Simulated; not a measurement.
# Ir3Be, a composed functional: a self-consistent calculation at fixed positions

Program: an electronic-structure code (development build), plane waves with its own PAW datasets. The cell is a known structure type with other elements put in, at an estimated volume. It was generated, and needn't be a real material.

## Input

Lengths are in Å, energies in eV and positions fractional. Keys for the starting density, mixing and convergence are left out.

```yaml
crystal:
  lattice:
    - [3.667007, 0.0, 0.0]
    - [0.0, 3.667007, 0.0]
    - [0.0, 0.0, 3.667007]
  atoms:
    - { symbol: Ir, position: [0.0, 0.5, 0.5] }
    - { symbol: Ir, position: [0.5, 0.0, 0.5] }
    - { symbol: Ir, position: [0.5, 0.5, 0.0] }
    - { symbol: Be, position: [0.0, 0.0, 0.0] }
kpoints:
  mp_grid: { grid: [5, 5, 5], shift: [0.5, 0.5, 0.5] }
magnetization:
  spin_polarized: false
scf:
  occupations: { method: fermi_dirac }
  lower_state_search: "off"
hamiltonian:
  pseudopotentials: { kind: paw }
  xc:
    exchange: { pbe: { weight: 1.0, kappa: 0.838, mu: 0.2023 } }
    correlation: lyp
basis:
  ecutwfc: 420
```

## Result

- Free energy: -35778.4190 eV per cell, -8944.6048 eV per atom (its zero depends on the PAW datasets)
- Energy extrapolated to zero smearing: -35778.3733 eV per cell
- Valence electrons: 53
- k-points at the start of the run: 10
- Spin: not polarised

Electrons near each atom are the smooth valence density's integral over a sphere (radii in Å: Ir 1.40, Be 1.31). The spheres may overlap, only waves up to 11 Å⁻¹ are summed, and the values aren't ionic charges.

| Atom | Electrons |
|---|---|
| Ir 1 | 16.50 |
| Ir 2 | 16.50 |
| Ir 3 | 16.50 |
| Be 4 | 2.20 |

Long-wave Fourier components of the smooth valence density, as its integral over the cell times exp(-iG·r), in electrons:

| h k l | d, Å | Re | Im |
|---|---|---|---|
| 0 0 1 | 3.667 | -10.8 | 0.00 |
| 0 1 0 | 3.667 | -10.8 | 0.00 |
| 1 0 0 | 3.667 | -10.8 | 0.00 |
| 0 1 1 | 2.593 | -8.14 | 0.00 |
| 0 1 -1 | 2.593 | -8.14 | 0.00 |
| 1 0 1 | 2.593 | -8.14 | 0.00 |
| 1 0 -1 | 2.593 | -8.14 | 0.00 |
| 1 1 0 | 2.593 | -8.14 | 0.00 |
| 1 -1 0 | 2.593 | -8.14 | 0.00 |
| 1 1 1 | 2.117 | 18.9 | 0.00 |
| 1 1 -1 | 2.117 | 18.9 | 0.00 |
| 1 -1 1 | 2.117 | 18.9 | 0.00 |
| 1 -1 -1 | 2.117 | 18.9 | 0.00 |
| 0 0 2 | 1.833 | 14.3 | 0.00 |

This state isn't known to be the ground state.
